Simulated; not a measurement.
# Hf2O2S2, a composed functional: a self-consistent calculation at fixed positions

Program: an electronic-structure code (development build), plane waves with its own PAW datasets. The cell is a known structure type with other elements put in, at an estimated volume. It was generated, and needn't be a real material.

## Input

Lengths are in Å, energies in eV and positions fractional. Keys for the starting density, mixing and convergence are left out.

```yaml
crystal:
  lattice:
    - [3.753063, 0.0, 0.0]
    - [0.0, 3.753063, 0.0]
    - [0.0, 0.0, 6.528858]
  atoms:
    - { symbol: Hf, position: [0.0, 0.5, 0.2] }
    - { symbol: Hf, position: [0.5, 0.0, 0.8] }
    - { symbol: O, position: [0.0, 0.0, 0.0] }
    - { symbol: O, position: [0.5, 0.5, 0.0] }
    - { symbol: S, position: [0.0, 0.5, 0.638] }
    - { symbol: S, position: [0.5, 0.0, 0.362] }
kpoints:
  mp_grid: { grid: [3, 3, 2], shift: [0, 0, 0] }
magnetization:
  spin_polarized: false
scf:
  occupations: { method: gaussian, width: 0.1344 }
hamiltonian:
  pseudopotentials: { kind: paw }
  xc: { preset: r2scan0, exx: 0.381 }
total_charge: -1
basis:
  ecutwfc: 500
```

## Result

The hybrid ran on the mesh above. Its free energy and density were then corrected to a 5×5×3 mesh, by adding the change that an r2SCAN run showed between the two meshes.

- Free energy: -34393.9662 eV per cell, -5732.3277 eV per atom (its zero depends on the PAW datasets)
- Valence electrons: 77
- k-points at the start of the run: 6
- Spin: not polarised

Electrons near each atom are the smooth valence density's integral over a sphere (radii in Å: Hf 1.40, O 0.95, S 1.32). The spheres may overlap, only waves up to 11 Å⁻¹ are summed, and the values aren't ionic charges.

| Atom | Electrons |
|---|---|
| Hf 1 | 23.76 |
| Hf 2 | 23.76 |
| O 3 | 5.81 |
| O 4 | 5.81 |
| S 5 | 5.50 |
| S 6 | 5.50 |

Long-wave Fourier components of the smooth valence density, as its integral over the cell times exp(-iG·r), in electrons:

| h k l | d, Å | Re | Im |
|---|---|---|---|
| 0 0 1 | 6.529 | 19.2 | 0.00 |
| 0 0 2 | 3.264 | -20.9 | 0.00 |
| 0 1 1 | 3.254 | 0.00 | 29.8 |
| 0 1 -1 | 3.254 | 0.00 | -29.8 |
| 1 0 1 | 3.254 | 0.00 | -29.8 |
| 1 0 -1 | 3.254 | 0.00 | 29.8 |
| 1 1 0 | 2.654 | -27.4 | 0.00 |
| 1 -1 0 | 2.654 | -27.4 | 0.00 |
| 0 1 2 | 2.463 | 0.00 | 21.0 |
| 0 1 -2 | 2.463 | 0.00 | -21.0 |
| 1 0 2 | 2.463 | 0.00 | -21.0 |
| 1 0 -2 | 2.463 | 0.00 | 21.0 |
| 1 1 1 | 2.458 | 0.85 | 0.00 |
| 1 1 -1 | 2.458 | 0.85 | 0.00 |

This state isn't known to be the ground state.
